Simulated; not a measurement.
# Co3S2Sn2, r2SCANh: a self-consistent calculation at fixed positions

Program: an electronic-structure code (development build), plane waves with its own PAW datasets. The cell is strained, with displaced atoms. It was generated, and needn't be a real material.

## Input

Lengths are in Å, energies in eV and positions fractional. Keys for the starting density, mixing and convergence are left out.

```yaml
crystal:
  lattice:
    - [2.775751, 4.75381, -0.00528]
    - [-2.708253, 4.71484, 0.021403]
    - [-0.044294, -3.14861, 4.408932]
  atoms:
    - { symbol: Co, position: [0.000128, 0.02999, 0.515196] }
    - { symbol: Co, position: [0.464692, 0.031457, 0.514448] }
    - { symbol: Co, position: [0.0167, 0.495696, 0.526714] }
    - { symbol: S, position: [0.270504, 0.27071, 0.829079] }
    - { symbol: S, position: [0.683094, 0.730933, 0.120412] }
    - { symbol: Sn, position: [0.499575, 0.495227, 0.505396] }
    - { symbol: Sn, position: [0.992122, 0.017594, 0.998611] }
kpoints:
  mp_grid: { grid: [2, 2, 2], shift: [0, 0, 0] }
magnetization:
  spin_polarized: false
scf:
  occupations: { method: fermi_dirac, width: 0.0643 }
hamiltonian:
  pseudopotentials: { kind: paw }
  xc: r2scanh
basis:
  ecutwfc: 500
```

## Result

The hybrid ran on the mesh above. Its free energy and density were then corrected to a 4×4×4 mesh, by adding the change that an r2SCAN run showed between the two meshes.

- Free energy: -29279.5820 eV per cell, -4182.7974 eV per atom (its zero depends on the PAW datasets)
- Valence electrons: 91
- k-points at the start of the run: 8
- Spin: not polarised

Electrons near each atom are the smooth valence density's integral over a sphere (radii in Å: Co 1.39, S 1.32, Sn 1.40). The spheres may overlap, only waves up to 11 Å⁻¹ are summed, and the values aren't ionic charges.

| Atom | Electrons |
|---|---|
| Co 1 | 17.22 |
| Co 2 | 17.22 |
| Co 3 | 17.12 |
| S 4 | 6.09 |
| S 5 | 5.35 |
| Sn 6 | 12.23 |
| Sn 7 | 12.18 |

Long-wave Fourier components of the smooth valence density, as its integral over the cell times exp(-iG·r), in electrons:

| h k l | d, Å | Re | Im |
|---|---|---|---|
| 1 0 0 | 4.482 | 12.8 | -4.63 |
| 0 1 0 | 4.457 | 13.1 | -7.51 |
| 1 1 -1 | 4.453 | 12.5 | 2.99 |
| 0 0 1 | 4.414 | -38.9 | 6.43 |
| 1 0 -1 | 3.885 | -1.88 | 3.01 |
| 1 1 0 | 3.857 | -1.38 | -3.14 |
| 0 1 -1 | 3.823 | -0.97 | 6.08 |
| 2 1 -1 | 2.752 | 8.00 | -2.13 |
| 1 -1 0 | 2.742 | 8.00 | 0.57 |
| 0 1 1 | 2.723 | 6.69 | 4.97 |
| 1 2 -1 | 2.719 | 7.43 | 0.23 |
| 1 0 1 | 2.712 | 5.62 | 7.06 |
| 1 1 -2 | 2.708 | 5.96 | -5.87 |
| 2 0 -1 | 2.352 | -31.3 | -5.84 |

This state isn't known to be the ground state.
